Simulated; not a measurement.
# BRh3Ho, PBE: a self-consistent calculation at fixed positions

Program: an electronic-structure code (development build), plane waves with its own PAW datasets. The cell is disordered. It was generated, and needn't be a real material.

## Input

Lengths are in Å, energies in eV and positions fractional. Keys for the starting density, mixing and convergence are left out.

```yaml
crystal:
  lattice:
    - [4.485981, -0.503827, -0.305882]
    - [-0.29886, 3.846336, -0.135484]
    - [0.431497, 0.343116, 4.280168]
  atoms:
    - { symbol: B, position: [0.525999, 0.227194, 0.786072] }
    - { symbol: Rh, position: [0.870366, 0.447118, 0.457525] }
    - { symbol: Rh, position: [0.27866, 0.640053, 0.811748] }
    - { symbol: Rh, position: [0.788092, 0.882418, 0.986294] }
    - { symbol: Ho, position: [0.308423, 0.079771, 0.296397] }
kpoints:
  mp_grid: { grid: [4, 5, 4], shift: [0.5, 0.0, 0.0] }
magnetization:
  spin_polarized: false
scf:
  occupations: { method: fermi_dirac }
  lower_state_search: "off"
hamiltonian:
  pseudopotentials: { kind: paw }
  xc: pbe
basis:
  ecutwfc: 420
```

## Result

- Free energy: -30681.4466 eV per cell, -6136.2893 eV per atom (its zero depends on the PAW datasets)
- Energy extrapolated to zero smearing: -30681.0946 eV per cell
- Valence electrons: 75
- k-points at the start of the run: 40
- Spin: not polarised

Electrons near each atom are the smooth valence density's integral over a sphere (radii in Å: B 1.15, Rh 1.40, Ho 1.40). The spheres may overlap, only waves up to 11 Å⁻¹ are summed, and the values aren't ionic charges.

| Atom | Electrons |
|---|---|
| B 1 | 3.05 |
| Rh 2 | 16.40 |
| Rh 3 | 16.62 |
| Rh 4 | 16.42 |
| Ho 5 | 19.38 |

Long-wave Fourier components of the smooth valence density, as its integral over the cell times exp(-iG·r), in electrons:

| h k l | d, Å | Re | Im |
|---|---|---|---|
| 1 0 0 | 4.444 | 2.02 | -5.53 |
| 0 0 1 | 4.311 | 1.20 | -3.82 |
| 0 1 0 | 3.790 | 3.39 | 4.71 |
| 1 -1 0 | 3.192 | -6.44 | -5.74 |
| 1 0 1 | 3.143 | -5.80 | 2.36 |
| 1 0 -1 | 3.048 | -2.84 | 2.73 |
| 0 1 1 | 2.907 | -2.41 | 0.96 |
| 0 1 -1 | 2.789 | 24.3 | 27.8 |
| 1 1 0 | 2.650 | -9.58 | -2.60 |
| 1 -1 -1 | 2.582 | 31.4 | 19.8 |
| 1 -1 1 | 2.550 | -5.90 | 10.5 |
| 1 1 1 | 2.307 | -9.34 | 33.1 |
| 2 0 0 | 2.222 | -21.8 | 20.9 |
| 1 1 -1 | 2.211 | 17.3 | 2.61 |

This state isn't known to be the ground state.
